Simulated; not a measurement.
# V2Cl4, r2SCAN: a self-consistent calculation at fixed positions

Program: an electronic-structure code (development build), plane waves with its own PAW datasets. The cell is a known structure type with other elements put in, at an estimated volume. It was generated, and needn't be a real material.

## Input

Lengths are in Å, energies in eV and positions fractional. Keys for the starting density, mixing and convergence are left out.

```yaml
crystal:
  lattice:
    - [5.85861304, 0.0, 0.0]
    - [0.0, 5.85861304, 0.0]
    - [0.0, 0.0, 3.8511691]
  atoms:
    - { symbol: V, position: [0.0, 0.0, 0.0], spin: 3.0 }
    - { symbol: V, position: [0.5, 0.5, 0.5], spin: 3.0 }
    - { symbol: Cl, position: [0.304, 0.304, 0.0] }
    - { symbol: Cl, position: [0.696, 0.696, 0.0] }
    - { symbol: Cl, position: [0.804, 0.196, 0.5] }
    - { symbol: Cl, position: [0.196, 0.804, 0.5] }
kpoints:
  mp_grid: { grid: [3, 3, 5], shift: [0.5, 0.5, 0.0] }
magnetization:
  spin_polarized: true
scf:
  occupations: { method: fermi_dirac }
hamiltonian:
  pseudopotentials: { kind: paw }
  xc: r2scan
basis:
  ecutwfc: 500
```

## Result

- Free energy: -10178.1729 eV per cell, -1696.3622 eV per atom (its zero depends on the PAW datasets)
- Energy extrapolated to zero smearing: -10178.1729 eV per cell
- Valence electrons: 54
- k-points at the start of the run: 9
- Spin: collinear
- Total spin moment of the cell: about 6.0 μB

Electrons near each atom are the smooth valence density's integral over a sphere (radii in Å: V 1.40, Cl 1.28). The spheres may overlap, only waves up to 11 Å⁻¹ are summed, and the values aren't ionic charges. The spin moments are the program's own, from other spheres that don't overlap.

| Atom | Electrons | Spin moment, μB |
|---|---|---|
| V 1 | 11.85 | 2.52 |
| V 2 | 11.85 | 2.52 |
| Cl 3 | 6.30 | 0.01 |
| Cl 4 | 6.30 | 0.01 |
| Cl 5 | 6.30 | 0.01 |
| Cl 6 | 6.30 | 0.01 |

Long-wave Fourier components of the smooth valence density, as the integral over the cell of the density times exp(-iG·r), in electrons:

| h k l | d, Å | Re | Im |
|---|---|---|---|
| 1 1 0 | 4.143 | 21.9 | 0.00 |
| 1 -1 0 | 4.143 | 21.9 | 0.00 |
| 0 1 1 | 3.218 | 12.3 | 0.00 |
| 0 1 -1 | 3.218 | 12.3 | 0.00 |
| 1 0 1 | 3.218 | 12.3 | 0.00 |
| 1 0 -1 | 3.218 | 12.3 | 0.00 |
| 0 2 0 | 2.929 | 5.98 | 0.00 |
| 2 0 0 | 2.929 | 5.98 | 0.00 |
| 1 1 1 | 2.821 | -11.4 | 0.00 |
| 1 1 -1 | 2.821 | -11.4 | 0.00 |
| 1 -1 1 | 2.821 | 11.4 | 0.00 |
| 1 -1 -1 | 2.821 | 11.4 | 0.00 |
| 1 2 0 | 2.620 | 6.68 | 0.00 |
| 1 -2 0 | 2.620 | -6.68 | 0.00 |

This state isn't known to be the ground state.
